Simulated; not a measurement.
# MgI2, a composed functional: a self-consistent calculation at fixed positions

Program: an electronic-structure code (development build), plane waves with its own PAW datasets. The cell is a known structure type with other elements put in, at an estimated volume. It was generated, and needn't be a real material.

## Input

Lengths are in Å, energies in eV and positions fractional. Keys for the starting density, mixing and convergence are left out.

```yaml
crystal:
  lattice:
    - [4.201073, 0.0, 0.0]
    - [-2.100537, 3.63824, 0.0]
    - [0.0, 0.0, 6.90255]
  atoms:
    - { symbol: Mg, position: [0.0, 0.0, 0.0] }
    - { symbol: I, position: [0.33333, 0.66667, 0.25] }
    - { symbol: I, position: [0.66667, 0.33333, 0.75] }
kpoints:
  mp_grid: { grid: [5, 5, 3], shift: [0.0, 0.0, 0.0] }
magnetization:
  spin_polarized: false
scf:
  occupations: { method: gaussian, width: 0.0545 }
  lower_state_search: "off"
hamiltonian:
  pseudopotentials: { kind: paw }
  xc:
    exchange: { pbe: { weight: 1.0, kappa: 1.151, mu: 0.1727 } }
    correlation: lda
basis:
  ecutwfc: 420
```

## Result

- Free energy: -17001.7787 eV per cell, -5667.2596 eV per atom (its zero depends on the PAW datasets)
- Energy extrapolated to zero smearing: -17001.7787 eV per cell
- Valence electrons: 44
- k-points at the start of the run: 12
- Spin: not polarised

Electrons near each atom are the smooth valence density's integral over a sphere (radii in Å: Mg 1.40, I 1.40). The spheres may overlap, only waves up to 11 Å⁻¹ are summed, and the values aren't ionic charges.

| Atom | Electrons |
|---|---|
| Mg 1 | 8.71 |
| I 2 | 15.16 |
| I 3 | 15.16 |

Long-wave Fourier components of the smooth valence density, as its integral over the cell times exp(-iG·r), in electrons:

| h k l | d, Å | Re | Im |
|---|---|---|---|
| 0 0 1 | 6.902 | 9.00 | 0.00 |
| 0 1 0 | 3.638 | -4.20 | 0.00 |
| 1 -1 0 | 3.638 | -4.20 | 0.00 |
| 1 0 0 | 3.638 | -4.20 | 0.00 |
| 0 0 2 | 3.451 | -15.2 | 0.00 |
| 0 1 1 | 3.219 | 25.8 | 0.00 |
| 0 1 -1 | 3.219 | -11.5 | 0.00 |
| 1 -1 1 | 3.219 | 25.8 | 0.00 |
| 1 -1 -1 | 3.219 | -11.5 | 0.00 |
| 1 0 1 | 3.219 | -11.5 | 0.00 |
| 1 0 -1 | 3.219 | 25.8 | 0.00 |
| 0 1 2 | 2.504 | 15.1 | 0.00 |
| 0 1 -2 | 2.504 | 14.9 | 0.00 |
| 1 0 2 | 2.504 | 14.9 | 0.00 |

This state isn't known to be the ground state.
